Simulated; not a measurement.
# Rh12Pa4, PBE: a self-consistent calculation at fixed positions

Program: an electronic-structure code (development build), plane waves with its own PAW datasets. The cell is disordered. It was generated, and needn't be a real material.

## Input

Lengths are in Å, energies in eV and positions fractional. Keys for the starting density, mixing and convergence are left out.

```yaml
crystal:
  lattice:
    - [6.763042, 0.401326, 0.374225]
    - [1.533149, 6.230702, -1.838618]
    - [-0.129289, 0.622849, 6.937996]
  atoms:
    - { symbol: Rh, position: [0.058365, 0.153607, 0.801291] }
    - { symbol: Rh, position: [0.318765, 0.957563, 0.470319] }
    - { symbol: Rh, position: [0.042839, 0.903355, 0.044062] }
    - { symbol: Rh, position: [0.12848, 0.735159, 0.610235] }
    - { symbol: Rh, position: [0.326905, 0.655762, 0.170192] }
    - { symbol: Rh, position: [0.875246, 0.638606, 0.106441] }
    - { symbol: Rh, position: [0.401616, 0.261522, 0.06913] }
    - { symbol: Rh, position: [0.897111, 0.025982, 0.48407] }
    - { symbol: Rh, position: [0.62204, 0.977906, 0.269845] }
    - { symbol: Rh, position: [0.783776, 0.973041, 0.808069] }
    - { symbol: Rh, position: [0.726792, 0.341449, 0.002755] }
    - { symbol: Rh, position: [0.224608, 0.488737, 0.848749] }
    - { symbol: Pa, position: [0.492017, 0.412587, 0.453239] }
    - { symbol: Pa, position: [0.033075, 0.293958, 0.279732] }
    - { symbol: Pa, position: [0.420018, 0.858085, 0.844921] }
    - { symbol: Pa, position: [0.838984, 0.528827, 0.701655] }
kpoints:
  mp_grid: { grid: [3, 3, 3], shift: [0.0, 0.0, 0.5] }
magnetization:
  spin_polarized: false
scf:
  occupations: { method: fermi_dirac }
  lower_state_search: "off"
hamiltonian:
  pseudopotentials: { kind: paw }
  xc: pbe
basis:
  ecutwfc: 420
```

## Result

- Free energy: -131425.9069 eV per cell, -8214.1192 eV per atom (its zero depends on the PAW datasets)
- Energy extrapolated to zero smearing: -131425.5414 eV per cell
- Valence electrons: 256
- k-points at the start of the run: 14
- Spin: not polarised

Electrons near each atom are the smooth valence density's integral over a sphere (radii in Å: Rh 1.40, Pa 1.40). The spheres may overlap, only waves up to 11 Å⁻¹ are summed, and the values aren't ionic charges.

| Atom | Electrons |
|---|---|
| Rh 1 | 16.64 |
| Rh 2 | 16.34 |
| Rh 3 | 16.62 |
| Rh 4 | 16.65 |
| Rh 5 | 16.41 |
| Rh 6 | 16.49 |
| Rh 7 | 16.62 |
| Rh 8 | 16.45 |
| Rh 9 | 16.33 |
| Rh 10 | 16.63 |
| Rh 11 | 16.57 |
| Rh 12 | 16.47 |
| Pa 13 | 9.79 |
| Pa 14 | 9.86 |
| Pa 15 | 9.93 |
| Pa 16 | 10.03 |

Long-wave Fourier components of the smooth valence density, as its integral over the cell times exp(-iG·r), in electrons:

| h k l | d, Å | Re | Im |
|---|---|---|---|
| 0 0 1 | 6.799 | 29.7 | 3.00 |
| 1 0 0 | 6.503 | 25.3 | -10.2 |
| 0 1 0 | 6.279 | 21.6 | 7.47 |
| 1 1 0 | 5.333 | 23.8 | 21.8 |
| 0 1 -1 | 5.202 | -23.5 | -10.8 |
| 1 0 1 | 4.952 | 4.82 | 33.5 |
| 1 0 -1 | 4.481 | -2.48 | -19.0 |
| 1 1 -1 | 4.417 | -9.39 | 3.51 |
| 0 1 1 | 4.187 | -22.8 | -8.48 |
| 1 1 1 | 4.006 | -3.29 | 19.3 |
| 1 -1 0 | 3.989 | -4.98 | 3.61 |
| 1 -1 1 | 3.781 | -1.85 | -1.22 |
| 0 0 2 | 3.400 | 9.47 | -5.67 |
| 0 1 -2 | 3.300 | -22.3 | -29.0 |

This state isn't known to be the ground state.
